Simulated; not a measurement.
# N3PbCu4O16, r2SCAN +U: a self-consistent calculation at fixed positions

Program: an electronic-structure code (development build), plane waves with its own PAW datasets. The cell is a crystal's, with a point defect. It was generated, and needn't be a real material.

## Input

Lengths are in Å, energies in eV and positions fractional. Keys for the starting density, mixing and convergence are left out.

```yaml
crystal:
  lattice:
    - [9.180394, 0.085583, 0.007372]
    - [0.754537, 5.703758, 0.017838]
    - [-0.196029, -0.100913, 4.789705]
  atoms:
    - { symbol: "N", position: [0.009745, 0.17396, 0.25155], spin: 0.0 }
    - { symbol: Pb, position: [0.477132, 0.167478, 0.263017], spin: 0.0 }
    - { symbol: "N", position: [0.484312, 0.815726, 0.734927], spin: 0.0 }
    - { symbol: "N", position: [0.98202, 0.827332, 0.770027], spin: 0.0 }
    - { symbol: Cu, position: [0.254436, 0.676322, 0.279834], spin: 1.0 }
    - { symbol: Cu, position: [0.732871, 0.673736, 0.237989], spin: 1.0 }
    - { symbol: Cu, position: [0.270084, 0.381131, 0.778502], spin: 1.0 }
    - { symbol: Cu, position: [0.744275, 0.364994, 0.777347], spin: 1.0 }
    - { symbol: O, position: [0.132385, 0.355638, 0.437165], spin: 0.0 }
    - { symbol: O, position: [0.649505, 0.362459, 0.390025], spin: 0.0 }
    - { symbol: O, position: [0.361874, 0.643394, 0.60888], spin: 0.0 }
    - { symbol: O, position: [0.881849, 0.62955, 0.572236], spin: 0.0 }
    - { symbol: O, position: [0.124392, 0.851742, 0.394353], spin: 0.0 }
    - { symbol: O, position: [0.628749, 0.838524, 0.436901], spin: 0.0 }
    - { symbol: O, position: [0.422884, 0.112313, 0.568614], spin: 0.0 }
    - { symbol: O, position: [0.886901, 0.12933, 0.567983], spin: 0.0 }
    - { symbol: O, position: [0.35317, 0.397831, 0.11715], spin: 0.0 }
    - { symbol: O, position: [0.865701, 0.366106, 0.061179], spin: 0.0 }
    - { symbol: O, position: [0.127749, 0.629931, 0.891134], spin: 0.0 }
    - { symbol: O, position: [0.644826, 0.630489, 0.928142], spin: 0.0 }
    - { symbol: O, position: [0.37558, 0.933444, 0.03215], spin: 0.0 }
    - { symbol: O, position: [0.880746, 0.877515, 0.010435], spin: 0.0 }
    - { symbol: O, position: [0.108446, 0.112904, 0.92657], spin: 0.0 }
    - { symbol: O, position: [0.615997, 0.07962, 0.924402], spin: 0.0 }
kpoints:
  mp_grid: { grid: [2, 3, 4], shift: [0.0, 0.0, 0.5] }
magnetization:
  spin_polarized: true
scf:
  occupations: { method: fermi_dirac }
hamiltonian:
  pseudopotentials: { kind: paw }
  xc: r2scan
  hubbard:
    projectors: all-electron-ortho-atomic
    sites: [{ species: Cu, l: d, u_eff: 1.24 }]
total_charge: 1
basis:
  ecutwfc: 500
```

## Result

- Free energy: -48634.8271 eV per cell, -2026.4511 eV per atom (its zero depends on the PAW datasets)
- Energy extrapolated to zero smearing: -48634.6508 eV per cell
- Valence electrons: 200
- k-points at the start of the run: 12
- Spin: collinear
- Total spin moment of the cell: about 11.9 μB

Electrons near each atom are the smooth valence density's integral over a sphere (radii in Å: N 1.02, Pb 1.40, Cu 1.40, O 0.95). The spheres may overlap, only waves up to 11 Å⁻¹ are summed, and the values aren't ionic charges. The spin moments are the program's own, from other spheres that don't overlap.

| Atom | Electrons | Spin moment, μB |
|---|---|---|
| N 1 | 4.13 | -0.24 |
| Pb 2 | 13.91 | 0.05 |
| N 3 | 4.21 | -0.07 |
| N 4 | 4.47 | -0.03 |
| Cu 5 | 20.09 | 0.16 |
| Cu 6 | 20.26 | 0.29 |
| Cu 7 | 19.18 | 0.74 |
| Cu 8 | 19.46 | 0.62 |
| O 9 | 5.30 | 0.71 |
| O 10 | 5.48 | 0.80 |
| O 11 | 5.56 | 0.11 |
| O 12 | 5.31 | 0.80 |
| O 13 | 5.54 | 0.72 |
| O 14 | 5.66 | 0.46 |
| O 15 | 5.96 | 0.24 |
| O 16 | 5.23 | 1.21 |
| O 17 | 5.98 | 0.16 |
| O 18 | 5.49 | 0.45 |
| O 19 | 5.45 | 0.46 |
| O 20 | 5.63 | 0.24 |
| O 21 | 5.50 | 0.37 |
| O 22 | 5.47 | 0.34 |
| O 23 | 5.17 | 1.16 |
| O 24 | 5.34 | 1.08 |

Long-wave Fourier components of the smooth valence density, as its integral over the cell times exp(-iG·r), in electrons:

| h k l | d, Å | Re | Im |
|---|---|---|---|
| 1 0 0 | 9.084 | -11.9 | -0.76 |
| 0 1 0 | 5.696 | -26.2 | 2.03 |
| 1 1 0 | 5.161 | -2.56 | 5.50 |
| 0 0 1 | 4.790 | 4.37 | -3.76 |
| 1 -1 0 | 4.548 | -2.26 | -4.40 |
| 2 0 0 | 4.542 | -44.0 | 3.67 |
| 1 0 -1 | 4.304 | 3.57 | -2.13 |
| 1 0 1 | 4.173 | -0.55 | 10.9 |
| 2 1 0 | 3.821 | 59.2 | -10.6 |
| 0 1 -1 | 3.698 | -27.8 | 3.21 |
| 0 1 1 | 3.635 | 26.5 | -11.9 |
| 1 1 -1 | 3.578 | -1.02 | -6.26 |
| 1 1 1 | 3.447 | -4.40 | 2.05 |
| 2 0 -1 | 3.359 | 0.83 | 2.64 |

This state isn't known to be the ground state.
